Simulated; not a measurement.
# Se2CrKLi2Ta2O6, a composed functional: a self-consistent calculation at fixed positions

Program: an electronic-structure code (development build), plane waves with its own PAW datasets. The cell is a stack of two films. It was generated, and needn't be a real material.

## Input

Lengths are in Å, energies in eV and positions fractional. Keys for the starting density, mixing and convergence are left out.

```yaml
crystal:
  lattice:
    - [4.543199, -0.029452, -0.058893]
    - [2.296966, -3.801809, -0.096736]
    - [-0.158428, 0.209026, 12.326878]
  atoms:
    - { symbol: Se, position: [0.061704, 0.205148, 0.230821] }
    - { symbol: Se, position: [0.79425, 0.757085, 0.082276] }
    - { symbol: Cr, position: [0.38791, 0.462821, 0.13462] }
    - { symbol: K, position: [0.709666, 0.796386, 0.372411] }
    - { symbol: Li, position: [0.029773, 0.954719, 0.614215] }
    - { symbol: Li, position: [0.359012, 0.303926, 0.85986] }
    - { symbol: Ta, position: [0.697194, 0.563497, 0.677086] }
    - { symbol: Ta, position: [0.037017, 0.938651, 0.941745] }
    - { symbol: O, position: [0.027684, 0.655282, 0.790015] }
    - { symbol: O, position: [0.765357, 0.24896, 0.782183] }
    - { symbol: O, position: [0.380771, 0.866009, 0.790507] }
    - { symbol: O, position: [0.691932, 0.901584, 0.535822] }
    - { symbol: O, position: [0.419246, 0.603181, 0.537558] }
    - { symbol: O, position: [0.035581, 0.32218, 0.542171] }
kpoints:
  mp_grid: { grid: [5, 5, 2], shift: [0.5, 0.0, 0.0] }
magnetization:
  spin_polarized: false
scf:
  occupations: { method: fermi_dirac }
  lower_state_search: "off"
hamiltonian:
  pseudopotentials: { kind: paw }
  xc: { exchange: { slater: 0.62, rpbe: 0.38 }, correlation: vwn5 }
basis:
  ecutwfc: 420
```

## Result

- Free energy: -39156.2743 eV per cell, -2796.8767 eV per atom (its zero depends on the PAW datasets)
- Energy extrapolated to zero smearing: -39156.0844 eV per cell
- Valence electrons: 123
- k-points at the start of the run: 26
- Spin: not polarised

Electrons near each atom are the smooth valence density's integral over a sphere (radii in Å: Se 1.40, Cr 1.40, K 1.40, Li 1.40, Ta 1.40, O 0.95). The spheres may overlap, only waves up to 11 Å⁻¹ are summed, and the values aren't ionic charges.

| Atom | Electrons |
|---|---|
| Se 1 | 14.96 |
| Se 2 | 15.20 |
| Cr 3 | 13.10 |
| K 4 | 8.11 |
| Li 5 | 3.97 |
| Li 6 | 3.93 |
| Ta 7 | 11.69 |
| Ta 8 | 10.88 |
| O 9 | 5.61 |
| O 10 | 5.73 |
| O 11 | 5.66 |
| O 12 | 5.44 |
| O 13 | 5.46 |
| O 14 | 5.43 |

Long-wave Fourier components of the smooth valence density, as its integral over the cell times exp(-iG·r), in electrons:

| h k l | d, Å | Re | Im |
|---|---|---|---|
| 0 0 1 | 12.318 | 11.0 | 1.60 |
| 0 0 2 | 6.159 | -7.09 | -22.1 |
| 0 0 3 | 4.106 | -18.9 | -4.17 |
| 1 1 0 | 3.916 | -3.62 | -7.10 |
| 1 0 0 | 3.873 | 11.8 | 11.8 |
| 0 1 0 | 3.785 | -4.83 | 12.9 |
| 1 1 -1 | 3.776 | 3.32 | 2.76 |
| 1 0 -1 | 3.699 | 12.8 | -2.18 |
| 1 0 1 | 3.691 | 2.34 | -9.34 |
| 1 1 1 | 3.690 | 8.92 | 26.5 |
| 0 1 -1 | 3.654 | 11.8 | 3.47 |
| 0 1 1 | 3.584 | -5.88 | 2.60 |
| 1 1 -2 | 3.366 | -3.05 | 14.3 |
| 1 0 -2 | 3.285 | -8.10 | 0.49 |

This state isn't known to be the ground state.
